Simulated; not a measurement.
# Sc2Cd6Cl, a composed functional: a self-consistent calculation at fixed positions

Program: an electronic-structure code (development build), plane waves with its own PAW datasets. The cell is a crystal's, with a point defect. It was generated, and needn't be a real material.

## Input

Lengths are in Å, energies in eV and positions fractional. Keys for the starting density, mixing and convergence are left out.

```yaml
crystal:
  lattice:
    - [3.29171, 5.867375, 0.020662]
    - [-3.244488, 5.840111, 0.033378]
    - [-0.009749, 0.02392, 5.056605]
  atoms:
    - { symbol: Sc, position: [0.334911, 0.338445, 0.24095] }
    - { symbol: Sc, position: [0.659306, 0.669014, 0.751757] }
    - { symbol: Cd, position: [0.843205, 0.820224, 0.23263] }
    - { symbol: Cd, position: [0.166254, 0.661832, 0.745776] }
    - { symbol: Cd, position: [0.345036, 0.827342, 0.2364] }
    - { symbol: Cd, position: [0.16353, 0.16296, 0.741373] }
    - { symbol: Cd, position: [0.83417, 0.321401, 0.240044] }
    - { symbol: Cd, position: [0.636988, 0.189001, 0.74475] }
    - { symbol: Cl, position: [0.017074, 0.545766, 0.984999] }
kpoints:
  mp_grid: { grid: [3, 3, 4], shift: [0.0, 0.5, 0.5] }
magnetization:
  spin_polarized: false
scf:
  occupations: { method: gaussian, width: 0.0266 }
  lower_state_search: "off"
hamiltonian:
  pseudopotentials: { kind: paw }
  xc:
    exchange: { pbe: { weight: 1.0, kappa: 1.027, mu: 0.2623 } }
    correlation: lyp
basis:
  ecutwfc: 420
```

## Result

- Free energy: -55125.6670 eV per cell, -6125.0741 eV per atom (its zero depends on the PAW datasets)
- Energy extrapolated to zero smearing: -55125.6657 eV per cell
- Valence electrons: 149
- k-points at the start of the run: 18
- Spin: not polarised

Electrons near each atom are the smooth valence density's integral over a sphere (radii in Å: Sc 1.40, Cd 1.40, Cl 1.28). The spheres may overlap, only waves up to 11 Å⁻¹ are summed, and the values aren't ionic charges.

| Atom | Electrons |
|---|---|
| Sc 1 | 9.67 |
| Sc 2 | 9.54 |
| Cd 3 | 19.20 |
| Cd 4 | 19.31 |
| Cd 5 | 18.76 |
| Cd 6 | 18.81 |
| Cd 7 | 18.78 |
| Cd 8 | 18.77 |
| Cl 9 | 7.36 |

Long-wave Fourier components of the smooth valence density, as its integral over the cell times exp(-iG·r), in electrons:

| h k l | d, Å | Re | Im |
|---|---|---|---|
| 1 1 0 | 5.853 | 3.54 | 2.65 |
| 1 0 0 | 5.727 | 11.2 | -2.42 |
| 0 1 0 | 5.687 | 0.00 | 0.96 |
| 0 0 1 | 5.056 | 8.31 | 0.66 |
| 1 1 1 | 3.844 | -17.9 | 0.28 |
| 1 1 -1 | 3.809 | 9.66 | 2.47 |
| 0 1 1 | 3.794 | 10.9 | 2.12 |
| 1 0 1 | 3.793 | 19.8 | -0.72 |
| 1 0 -1 | 3.788 | -11.0 | 2.83 |
| 0 1 -1 | 3.764 | -18.8 | 5.02 |
| 2 1 0 | 3.363 | -18.1 | 1.47 |
| 1 2 0 | 3.338 | -11.8 | -9.62 |
| 1 -1 0 | 3.268 | -18.0 | -3.63 |
| 2 2 0 | 2.927 | -45.7 | -4.69 |

This state isn't known to be the ground state.
